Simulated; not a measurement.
# O4Tb2, a composed functional: a self-consistent calculation at fixed positions

Program: an electronic-structure code (development build), plane waves with its own PAW datasets. The cell is disordered. It was generated, and needn't be a real material.

## Input

Lengths are in Å, energies in eV and positions fractional. Keys for the starting density, mixing and convergence are left out.

```yaml
crystal:
  lattice:
    - [4.216153, 0.216056, -0.606004]
    - [-0.687458, 4.731483, 0.072793]
    - [-0.637035, -0.041448, 3.63714]
  atoms:
    - { symbol: O, position: [0.276296, 0.850982, 0.095899] }
    - { symbol: O, position: [0.09219, 0.649074, 0.378368] }
    - { symbol: O, position: [0.14657, 0.946312, 0.576869] }
    - { symbol: O, position: [0.815248, 0.308576, 0.208582] }
    - { symbol: Tb, position: [0.704102, 0.863462, 0.822996] }
    - { symbol: Tb, position: [0.249136, 0.354153, 0.945206] }
kpoints:
  mp_grid: { grid: [5, 4, 5], shift: [0.5, 0.0, 0.0] }
magnetization:
  spin_polarized: false
scf:
  occupations: { method: fermi_dirac }
  lower_state_search: "off"
hamiltonian:
  pseudopotentials: { kind: paw }
  xc: { exchange: { rpw86: 0.62, rpbe: 0.38 }, correlation: vwn5 }
basis:
  ecutwfc: 420
```

## Result

- Free energy: -22432.7178 eV per cell, -3738.7863 eV per atom (its zero depends on the PAW datasets)
- Energy extrapolated to zero smearing: -22432.4849 eV per cell
- Valence electrons: 62
- k-points at the start of the run: 51
- Spin: not polarised

Electrons near each atom are the smooth valence density's integral over a sphere (radii in Å: O 0.95, Tb 1.40). The spheres may overlap, only waves up to 11 Å⁻¹ are summed, and the values aren't ionic charges.

| Atom | Electrons |
|---|---|
| O 1 | 5.73 |
| O 2 | 5.67 |
| O 3 | 5.74 |
| O 4 | 5.67 |
| Tb 5 | 17.05 |
| Tb 6 | 17.07 |

Long-wave Fourier components of the smooth valence density, as its integral over the cell times exp(-iG·r), in electrons:

| h k l | d, Å | Re | Im |
|---|---|---|---|
| 0 1 0 | 4.761 | 3.87 | 4.68 |
| 1 0 0 | 4.037 | 4.64 | -7.69 |
| 0 0 1 | 3.510 | 15.7 | 7.47 |
| 1 -1 0 | 3.225 | 4.60 | 10.1 |
| 1 0 -1 | 3.181 | -2.17 | 1.81 |
| 1 1 0 | 2.951 | -10.1 | 7.26 |
| 0 1 -1 | 2.826 | 1.70 | -14.4 |
| 0 1 1 | 2.824 | -8.22 | 1.51 |
| 1 -1 -1 | 2.735 | 18.6 | -4.39 |
| 1 1 -1 | 2.563 | -4.87 | 17.6 |
| 0 2 0 | 2.380 | -5.78 | 23.5 |
| 1 0 1 | 2.317 | -8.90 | -7.38 |
| 1 -2 0 | 2.136 | -0.68 | 1.41 |
| 1 -1 1 | 2.127 | -1.97 | 24.0 |

This state isn't known to be the ground state.
